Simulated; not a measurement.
# La2W2As2O2, PBEsol with spin-orbit coupling: a self-consistent calculation at fixed positions

Program: an electronic-structure code (development build), plane waves with its own PAW datasets. The cell is a known structure type with other elements put in, then strained and with its atoms displaced. It was generated, and needn't be a real material.

## Input

Lengths are in Å, energies in eV and positions fractional. Keys for the starting density, mixing and convergence are left out.

```yaml
crystal:
  lattice:
    - [4.214819, 0.058197, -0.002464]
    - [0.058197, 3.978109, 0.016901]
    - [-0.005478, 0.037583, 8.625883]
  atoms:
    - { symbol: La, position: [0.258873, 0.247634, 0.133056] }
    - { symbol: La, position: [0.758143, 0.765799, 0.863931] }
    - { symbol: W, position: [0.759929, 0.247914, 0.497935], spin: 1, spin_axis: [-0.00064, 0.00436, 0.99999] }
    - { symbol: W, position: [0.25632, 0.751791, 0.500451], spin: 1, spin_axis: [-0.00064, 0.00436, 0.99999] }
    - { symbol: As, position: [0.240158, 0.247271, 0.664148] }
    - { symbol: As, position: [0.735035, 0.756829, 0.341753] }
    - { symbol: O, position: [0.757368, 0.246226, 0.003158] }
    - { symbol: O, position: [0.256519, 0.74538, 0.000672] }
kpoints:
  mp_grid: { grid: [4, 5, 2], shift: [0.0, 0.0, 0.0] }
magnetization:
  noncollinear: true
  spin_orbit: true
scf:
  occupations: { method: fermi_dirac }
hamiltonian:
  pseudopotentials: { kind: paw_fr }
  xc: pbesol
basis:
  ecutwfc: 420
```

## Result

- Free energy: -43649.7767 eV per cell, -5456.2221 eV per atom (its zero depends on the PAW datasets)
- Energy extrapolated to zero smearing: -43649.7043 eV per cell
- Valence electrons: 92
- k-points at the start of the run: 40
- Spin: spinor wavefunctions, with every site's spin moment under 0.01 μB

Electrons near each atom are the smooth valence density's integral over a sphere (radii in Å: La 1.40, W 1.40, As 1.40, O 0.95). The spheres may overlap, only waves up to 11 Å⁻¹ are summed, and the values aren't ionic charges.

| Atom | Electrons |
|---|---|
| La 1 | 8.34 |
| La 2 | 8.32 |
| W 3 | 12.73 |
| W 4 | 12.71 |
| As 5 | 14.62 |
| As 6 | 14.70 |
| O 7 | 5.71 |
| O 8 | 5.71 |

Long-wave Fourier components of the smooth valence density, as its integral over the cell times exp(-iG·r), in electrons:

| h k l | d, Å | Re | Im |
|---|---|---|---|
| 0 0 1 | 8.626 | -16.4 | 0.13 |
| 0 0 2 | 4.313 | 18.5 | 0.30 |
| 1 0 0 | 4.213 | -0.16 | -0.05 |
| 0 1 0 | 3.977 | 1.61 | -0.05 |
| 1 0 -1 | 3.788 | -11.2 | -2.39 |
| 1 0 1 | 3.784 | 11.3 | 1.53 |
| 0 1 1 | 3.623 | 10.7 | -0.35 |
| 0 1 -1 | 3.600 | -11.1 | -0.55 |
| 1 0 -2 | 3.016 | 26.5 | 1.51 |
| 1 0 2 | 3.012 | -26.0 | -0.46 |
| 0 1 2 | 2.936 | -25.6 | 1.09 |
| 1 1 0 | 2.934 | -4.32 | -1.45 |
| 0 1 -2 | 2.911 | 25.0 | -0.02 |
| 0 0 3 | 2.875 | 8.15 | -1.80 |

This state isn't known to be the ground state.
